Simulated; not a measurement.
# K2Na2O2, r2SCAN: a self-consistent calculation at fixed positions

Program: an electronic-structure code (development build), plane waves with its own PAW datasets. The cell is a known structure type with other elements put in, at an estimated volume. It was generated, and needn't be a real material.

## Input

Lengths are in Å, energies in eV and positions fractional. Keys for the starting density, mixing and convergence are left out.

```yaml
crystal:
  lattice:
    - [3.855848, 0.0, 0.0]
    - [0.0, 3.855848, 0.0]
    - [0.0, 0.0, 8.4652]
  atoms:
    - { symbol: K, position: [0.0, 0.5, 0.67] }
    - { symbol: K, position: [0.5, 0.0, 0.33] }
    - { symbol: Na, position: [0.0, 0.5, 0.133] }
    - { symbol: Na, position: [0.5, 0.0, 0.867] }
    - { symbol: O, position: [0.0, 0.0, 0.0] }
    - { symbol: O, position: [0.5, 0.5, 0.0] }
kpoints:
  mp_grid: { grid: [5, 5, 2], shift: [0.0, 0.0, 0.0] }
magnetization:
  spin_polarized: false
scf:
  occupations: { method: fermi_dirac, width: 0.0193 }
  lower_state_search: "off"
hamiltonian:
  pseudopotentials: { kind: paw }
  xc: r2scan
basis:
  ecutwfc: 500
```

## Result

- Free energy: -7195.9460 eV per cell, -1199.3243 eV per atom (its zero depends on the PAW datasets)
- Energy extrapolated to zero smearing: -7195.9404 eV per cell
- Valence electrons: 48
- k-points at the start of the run: 12
- Spin: not polarised

Electrons near each atom are the smooth valence density's integral over a sphere (radii in Å: K 1.40, Na 1.40, O 0.95). The spheres may overlap, only waves up to 11 Å⁻¹ are summed, and the values aren't ionic charges.

| Atom | Electrons |
|---|---|
| K 1 | 7.85 |
| K 2 | 7.85 |
| Na 3 | 8.60 |
| Na 4 | 8.60 |
| O 5 | 5.45 |
| O 6 | 5.45 |

Long-wave Fourier components of the smooth valence density, as its integral over the cell times exp(-iG·r), in electrons:

| h k l | d, Å | Re | Im |
|---|---|---|---|
| 0 0 1 | 8.465 | 15.6 | 0.00 |
| 0 0 2 | 4.233 | 2.76 | 0.00 |
| 0 1 1 | 3.509 | 0.00 | 0.49 |
| 0 1 -1 | 3.509 | 0.00 | -0.49 |
| 1 0 1 | 3.509 | 0.00 | -0.49 |
| 1 0 -1 | 3.509 | 0.00 | 0.49 |
| 0 1 2 | 2.850 | 0.00 | 21.1 |
| 0 1 -2 | 2.850 | 0.00 | -21.1 |
| 1 0 2 | 2.850 | 0.00 | -21.1 |
| 1 0 -2 | 2.850 | 0.00 | 21.1 |
| 0 0 3 | 2.822 | 7.33 | 0.00 |
| 1 1 0 | 2.727 | -13.6 | 0.00 |
| 1 -1 0 | 2.727 | -13.6 | 0.00 |
| 1 1 1 | 2.595 | 3.83 | 0.00 |

This state isn't known to be the ground state.
